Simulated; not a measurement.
# RbSbF6, r2SCAN: a self-consistent calculation at fixed positions

Program: an electronic-structure code (development build), plane waves with its own PAW datasets. The cell is a known structure type with other elements put in, at an estimated volume, with no exact symmetry. It was generated, and needn't be a real material.

## Input

Lengths are in Å, energies in eV and positions fractional. Keys for the starting density, mixing and convergence are left out.

```yaml
crystal:
  lattice:
    - [3.75519537, 2.01881966, 2.6654683]
    - [-3.9707502, 2.29469855, 2.74623403]
    - [0.13114074, -4.29934953, 2.6941106]
  atoms:
    - { symbol: Rb, position: [0.487177, 0.520633, 0.508444] }
    - { symbol: Sb, position: [0.01776, 0.005268, 0.006366] }
    - { symbol: F, position: [0.202916, 0.283024, 0.925407] }
    - { symbol: F, position: [0.924523, 0.18511, 0.285012] }
    - { symbol: F, position: [0.288091, 0.915058, 0.206597] }
    - { symbol: F, position: [0.816785, 0.722079, 0.083164] }
    - { symbol: F, position: [0.093749, 0.792521, 0.717293] }
    - { symbol: F, position: [0.720905, 0.092614, 0.788593] }
kpoints:
  mp_grid: { grid: [4, 4, 4], shift: [0.5, 0.0, 0.5] }
magnetization:
  spin_polarized: false
scf:
  occupations: { method: fermi_dirac }
  lower_state_search: "off"
hamiltonian:
  pseudopotentials: { kind: paw }
  xc: r2scan
basis:
  ecutwfc: 500
```

## Result

- Free energy: -14639.2945 eV per cell, -1829.9118 eV per atom (its zero depends on the PAW datasets)
- Energy extrapolated to zero smearing: -14639.2945 eV per cell
- Valence electrons: 66
- k-points at the start of the run: 32
- Spin: not polarised

Electrons near each atom are the smooth valence density's integral over a sphere (radii in Å: Rb 1.40, Sb 1.40, F 0.96). The spheres may overlap, only waves up to 11 Å⁻¹ are summed, and the values aren't ionic charges.

| Atom | Electrons |
|---|---|
| Rb 1 | 7.44 |
| Sb 2 | 15.51 |
| F 3 | 6.87 |
| F 4 | 6.89 |
| F 5 | 6.84 |
| F 6 | 6.84 |
| F 7 | 6.82 |
| F 8 | 6.76 |

Long-wave Fourier components of the smooth valence density, as the integral over the cell of the density times exp(-iG·r), in electrons:

| h k l | d, Å | Re | Im |
|---|---|---|---|
| 0 1 0 | 5.278 | 18.2 | 0.57 |
| 0 0 1 | 5.038 | 17.1 | -0.32 |
| 1 0 0 | 4.991 | 18.0 | -2.59 |
| 0 1 -1 | 3.874 | 14.6 | 0.51 |
| 1 -1 0 | 3.855 | 15.0 | 0.19 |
| 1 0 -1 | 3.642 | 15.9 | 0.01 |
| 1 0 1 | 3.456 | 15.1 | -2.16 |
| 0 1 1 | 3.451 | 14.7 | -2.54 |
| 1 1 0 | 3.434 | 15.7 | -0.78 |
| 1 -1 1 | 3.128 | 11.4 | -3.81 |
| 1 -1 -1 | 2.998 | 11.2 | -0.50 |
| 1 1 -1 | 2.996 | 10.1 | -1.04 |
| 1 1 1 | 2.701 | -20.6 | 0.02 |
| 0 2 0 | 2.639 | -1.72 | -2.42 |

This state isn't known to be the ground state.
